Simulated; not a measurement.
# CuZr2Sb2, a composed functional: a self-consistent calculation at fixed positions

Program: an electronic-structure code (development build), plane waves with its own PAW datasets. The cell is a crystal's, with a point defect. It was generated, and needn't be a real material.

## Input

Lengths are in Å, energies in eV and positions fractional. Keys for the starting density, mixing and convergence are left out.

```yaml
crystal:
  lattice:
    - [4.056955, -0.040197, -0.005498]
    - [-0.040197, 4.008661, -0.051112]
    - [-0.012134, -0.112813, 8.270666]
  atoms:
    - { symbol: Cu, position: [0.001179, 0.013152, 0.054855], spin: 1.0 }
    - { symbol: Zr, position: [0.991953, 0.473859, 0.745655], spin: 0.0 }
    - { symbol: Zr, position: [0.545132, 0.060031, 0.261572], spin: 0.0 }
    - { symbol: Sb, position: [0.005622, 0.557277, 0.366761], spin: 0.0 }
    - { symbol: Sb, position: [0.616301, 0.060034, 0.597902], spin: 0.0 }
kpoints:
  mp_grid: { grid: [3, 3, 1], shift: [0, 0, 0] }
magnetization:
  spin_polarized: true
scf:
  occupations: { method: fermi_dirac }
hamiltonian:
  pseudopotentials: { kind: paw }
  xc:
    exchange: pbe
    correlation: pbe
    exx: [{ coeff: 0.249, omega: 0.582 }, { coeff: 0.039 }]
basis:
  ecutwfc: 420
```

## Result

The hybrid ran on the mesh above. Its free energy and density were then corrected to a 5×5×2 mesh, by adding the change that a PBE run showed between the two meshes.

- Free energy: -27972.0592 eV per cell, -5594.4118 eV per atom (its zero depends on the PAW datasets)
- Valence electrons: 73
- k-points at the start of the run: 5
- Spin: collinear
- Total spin moment of the cell: about -0.3 μB

Electrons near each atom are the smooth valence density's integral over a sphere (radii in Å: Cu 1.40, Zr 1.40, Sb 1.40). The spheres may overlap, only waves up to 11 Å⁻¹ are summed, and the values aren't ionic charges. The spin moments are the program's own, from other spheres that don't overlap.

| Atom | Electrons | Spin moment, μB |
|---|---|---|
| Cu 1 | 18.34 | -0.01 |
| Zr 2 | 9.89 | -0.03 |
| Zr 3 | 10.02 | -0.07 |
| Sb 4 | 13.22 | 0.00 |
| Sb 5 | 13.35 | 0.00 |

Long-wave Fourier components of the smooth valence density, as its integral over the cell times exp(-iG·r), in electrons:

| h k l | d, Å | Re | Im |
|---|---|---|---|
| 0 0 1 | 8.268 | -4.43 | -8.46 |
| 0 0 2 | 4.134 | -0.51 | -9.17 |
| 1 0 0 | 4.056 | 19.3 | 9.49 |
| 0 1 0 | 4.007 | 15.8 | -5.69 |
| 1 0 -1 | 3.646 | 17.2 | -2.12 |
| 0 1 -1 | 3.644 | 10.1 | 5.93 |
| 1 0 1 | 3.637 | 11.8 | -9.17 |
| 0 1 1 | 3.569 | 16.0 | -6.43 |
| 0 1 -2 | 2.916 | 21.5 | 24.3 |
| 1 0 -2 | 2.900 | 2.19 | -4.22 |
| 1 0 2 | 2.891 | 13.2 | 4.10 |
| 1 -1 0 | 2.880 | -12.9 | 1.49 |
| 0 1 2 | 2.840 | 8.20 | -22.4 |
| 1 1 0 | 2.823 | -6.84 | 11.6 |

This state isn't known to be the ground state.
